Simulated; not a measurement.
# PbNiF6, PBEsol with spin-orbit coupling: a self-consistent calculation at fixed positions

Program: an electronic-structure code (development build), plane waves with its own PAW datasets. The cell matches entry 1527520 of the Crystallography Open Database, at 0.973 times its volume per atom.

## Input

Lengths are in Å, energies in eV and positions fractional. Keys for the starting density, mixing and convergence are left out.

```yaml
crystal:
  lattice:
    - [2.581664, 4.47157, 0.0]
    - [-2.581664, 4.47157, 0.0]
    - [0.0, -2.981043, 4.624864]
  atoms:
    - { symbol: Pb, position: [0.5, 0.5, 0.5] }
    - { symbol: Ni, position: [0.0, 0.0, 0.0], spin: 2, spin_axis: [0.0, -0.54178, 0.84052] }
    - { symbol: F, position: [0.239, 0.619, 0.76] }
    - { symbol: F, position: [0.902, 0.239, 0.76] }
    - { symbol: F, position: [0.619, 0.902, 0.76] }
    - { symbol: F, position: [0.761, 0.381, 0.24] }
    - { symbol: F, position: [0.098, 0.761, 0.24] }
    - { symbol: F, position: [0.381, 0.098, 0.24] }
kpoints:
  mp_grid: { grid: [4, 4, 4], shift: [0.0, 0.0, 0.0] }
magnetization:
  noncollinear: true
  spin_orbit: true
scf:
  occupations: { method: fermi_dirac }
hamiltonian:
  pseudopotentials: { kind: paw_fr }
  xc: pbesol
basis:
  ecutwfc: 420
```

## Result

- Free energy: -22398.1071 eV per cell, -2799.7634 eV per atom (its zero depends on the PAW datasets)
- Energy extrapolated to zero smearing: -22398.0966 eV per cell
- Valence electrons: 74
- k-points at the start of the run: 36
- Spin: spinor wavefunctions
- Total spin moment of the cell: about (0.1, -2.0, -0.1) μB

Electrons near each atom are the smooth valence density's integral over a sphere (radii in Å: Pb 1.40, Ni 1.38, F 0.96). The spheres may overlap, only waves up to 11 Å⁻¹ are summed, and the values aren't ionic charges. The spin moments are the program's own, under a smooth weight round each atom that overlaps its neighbours', so an atom can show some of a neighbour's spin and they needn't add up to the total.

| Atom | Electrons | Spin moment (x, y, z), μB |
|---|---|---|
| Pb 1 | 12.19 | 0.00, -0.02, 0.00 |
| Ni 2 | 17.95 | 0.09, -1.62, -0.10 |
| F 3 | 6.69 | 0.01, -0.12, -0.01 |
| F 4 | 6.69 | 0.01, -0.12, -0.01 |
| F 5 | 6.69 | 0.01, -0.12, -0.01 |
| F 6 | 6.69 | 0.01, -0.12, -0.01 |
| F 7 | 6.69 | 0.01, -0.12, -0.01 |
| F 8 | 6.69 | 0.01, -0.12, -0.01 |

Long-wave Fourier components of the smooth valence density, as its integral over the cell times exp(-iG·r), in electrons:

| h k l | d, Å | Re | Im |
|---|---|---|---|
| 0 0 1 | 4.625 | 7.78 | 0.00 |
| 0 1 0 | 4.256 | 7.41 | 0.00 |
| 1 0 0 | 4.256 | 7.41 | 0.00 |
| 1 1 -1 | 4.256 | 7.41 | 0.00 |
| 1 1 0 | 3.759 | 26.6 | 0.00 |
| 0 1 -1 | 3.759 | 26.6 | 0.00 |
| 1 0 -1 | 3.759 | 26.6 | 0.00 |
| 0 1 1 | 2.741 | 16.9 | 0.00 |
| 1 0 1 | 2.741 | 16.9 | 0.00 |
| 1 1 -2 | 2.741 | 16.9 | 0.00 |
| 1 -1 0 | 2.582 | 4.31 | 0.00 |
| 1 2 -1 | 2.582 | 4.31 | 0.00 |
| 2 1 -1 | 2.582 | 4.31 | 0.00 |
| 1 1 1 | 2.358 | 5.03 | 0.00 |

This state isn't known to be the ground state.
